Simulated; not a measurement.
# In3GaI4Se4, r2SCAN: a self-consistent calculation at fixed positions

Program: an electronic-structure code (development build), plane waves with its own PAW datasets. The cell is a crystal's, with a point defect. It was generated, and needn't be a real material.

## Input

Lengths are in Å, energies in eV and positions fractional. Keys for the starting density, mixing and convergence are left out.

```yaml
crystal:
  lattice:
    - [8.553807, -0.005663, 0.059792]
    - [-0.002748, 4.044825, 0.021659]
    - [0.072699, 0.054264, 10.36028]
  atoms:
    - { symbol: In, position: [0.869352, 0.290932, 0.356297] }
    - { symbol: In, position: [0.645926, 0.776346, 0.854096] }
    - { symbol: In, position: [0.369749, 0.198146, 0.112949] }
    - { symbol: Ga, position: [0.144659, 0.729975, 0.634938] }
    - { symbol: I, position: [0.005907, 0.763261, 0.186022] }
    - { symbol: I, position: [0.493881, 0.266309, 0.680457] }
    - { symbol: I, position: [0.50049, 0.737052, 0.321767] }
    - { symbol: I, position: [0.008796, 0.272826, 0.840724] }
    - { symbol: Se, position: [0.152141, 0.262908, 0.458552] }
    - { symbol: Se, position: [0.322579, 0.707128, 0.942156] }
    - { symbol: Se, position: [0.658027, 0.243499, 0.050641] }
    - { symbol: Se, position: [0.81731, 0.761612, 0.566115] }
kpoints:
  mp_grid: { grid: [2, 5, 2], shift: [0.0, 0.0, 0.0] }
magnetization:
  spin_polarized: false
scf:
  occupations: { method: fermi_dirac }
  lower_state_search: "off"
hamiltonian:
  pseudopotentials: { kind: paw }
  xc: r2scan
total_charge: -1
basis:
  ecutwfc: 500
```

## Result

- Free energy: -72645.4256 eV per cell, -6053.7855 eV per atom (its zero depends on the PAW datasets)
- Energy extrapolated to zero smearing: -72645.3452 eV per cell
- Valence electrons: 185
- k-points at the start of the run: 12
- Spin: not polarised

Electrons near each atom are the smooth valence density's integral over a sphere (radii in Å: In 1.40, Ga 1.40, I 1.40, Se 1.40). The spheres may overlap, only waves up to 11 Å⁻¹ are summed, and the values aren't ionic charges.

| Atom | Electrons |
|---|---|
| In 1 | 11.30 |
| In 2 | 11.20 |
| In 3 | 11.36 |
| Ga 4 | 11.60 |
| I 5 | 15.14 |
| I 6 | 15.12 |
| I 7 | 15.10 |
| I 8 | 15.08 |
| Se 9 | 14.98 |
| Se 10 | 15.01 |
| Se 11 | 15.03 |
| Se 12 | 14.86 |

Long-wave Fourier components of the smooth valence density, as its integral over the cell times exp(-iG·r), in electrons:

| h k l | d, Å | Re | Im |
|---|---|---|---|
| 0 0 1 | 10.359 | 2.09 | 3.25 |
| 1 0 0 | 8.553 | 0.23 | -1.65 |
| 1 0 1 | 6.641 | -18.2 | -3.25 |
| 1 0 -1 | 6.551 | -21.7 | 0.22 |
| 0 0 2 | 5.179 | 5.03 | -0.62 |
| 1 0 2 | 4.458 | -0.59 | -0.66 |
| 1 0 -2 | 4.403 | 1.08 | -7.12 |
| 2 0 0 | 4.277 | 18.8 | -5.96 |
| 0 1 0 | 4.045 | -5.16 | 1.33 |
| 2 0 1 | 3.973 | 13.6 | -5.03 |
| 2 0 -1 | 3.934 | -12.1 | 9.40 |
| 0 1 1 | 3.781 | 3.02 | -7.31 |
| 0 1 -1 | 3.754 | 3.41 | -0.98 |
| 1 -1 0 | 3.659 | -2.84 | 3.30 |

This state isn't known to be the ground state.
